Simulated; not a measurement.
# CrKP2S7, PBE: a self-consistent calculation at fixed positions

Program: an electronic-structure code (development build), plane waves with its own PAW datasets. The cell is a slab in vacuum. It was generated, and needn't be a real material.

## Input

Lengths are in Å, energies in eV and positions fractional. Keys for the starting density, mixing and convergence are left out.

```yaml
crystal:
  lattice:
    - [6.316318, 0.0, 0.0]
    - [-0.719435, 6.304434, 0.0]
    - [0.0, 0.0, 17.279853]
  atoms:
    - { symbol: Cr, position: [0.534467, 0.546564, 0.139041] }
    - { symbol: K, position: [0.198732, 0.997916, 0.315926] }
    - { symbol: P, position: [0.081877, 0.403908, 0.117918] }
    - { symbol: P, position: [0.662738, 0.011335, 0.167692] }
    - { symbol: S, position: [0.849086, 0.517819, 0.053362] }
    - { symbol: S, position: [0.592291, 0.269762, 0.220871] }
    - { symbol: S, position: [0.532683, 0.889188, 0.080119] }
    - { symbol: S, position: [0.196115, 0.531636, 0.198822] }
    - { symbol: S, position: [0.333303, 0.370402, 0.028828] }
    - { symbol: S, position: [0.701669, 0.746936, 0.248573] }
    - { symbol: S, position: [0.997448, 0.077706, 0.137331] }
kpoints:
  mp_grid: { grid: [3, 3, 1], shift: [0.0, 0.0, 0.0] }
magnetization:
  spin_polarized: false
scf:
  occupations: { method: cold, width: 0.1272 }
  lower_state_search: "off"
hamiltonian:
  pseudopotentials: { kind: paw }
  xc: pbe
basis:
  ecutwfc: 420
```

## Result

- Free energy: -12742.7208 eV per cell, -1158.4292 eV per atom (its zero depends on the PAW datasets)
- Energy extrapolated to zero smearing: -12742.7107 eV per cell
- Valence electrons: 75
- k-points at the start of the run: 5
- Spin: not polarised

Electrons near each atom are the smooth valence density's integral over a sphere (radii in Å: Cr 1.40, K 1.40, P 1.39, S 1.32). The spheres may overlap, only waves up to 11 Å⁻¹ are summed, and the values aren't ionic charges.

| Atom | Electrons |
|---|---|
| Cr 1 | 13.46 |
| K 2 | 7.78 |
| P 3 | 5.97 |
| P 4 | 5.74 |
| S 5 | 5.39 |
| S 6 | 5.59 |
| S 7 | 5.65 |
| S 8 | 5.91 |
| S 9 | 5.21 |
| S 10 | 5.30 |
| S 11 | 5.50 |

Long-wave Fourier components of the smooth valence density, as its integral over the cell times exp(-iG·r), in electrons:

| h k l | d, Å | Re | Im |
|---|---|---|---|
| 0 0 1 | 17.280 | 34.8 | -53.4 |
| 0 0 2 | 8.640 | -13.2 | -35.7 |
| 0 1 0 | 6.304 | -9.66 | 0.11 |
| 1 0 0 | 6.276 | -12.0 | 0.74 |
| 0 1 1 | 5.923 | -12.8 | 1.83 |
| 0 1 -1 | 5.923 | -15.9 | -5.26 |
| 1 0 1 | 5.899 | -6.79 | 12.9 |
| 1 0 -1 | 5.899 | -9.35 | -4.57 |
| 0 0 3 | 5.760 | -13.3 | -8.47 |
| 0 1 2 | 5.093 | -6.03 | 13.5 |
| 0 1 -2 | 5.093 | -5.45 | -18.6 |
| 1 0 2 | 5.077 | 10.5 | 9.35 |
| 1 0 -2 | 5.077 | -5.80 | -11.6 |
| 1 -1 0 | 4.723 | 13.6 | 3.56 |

This state isn't known to be the ground state.
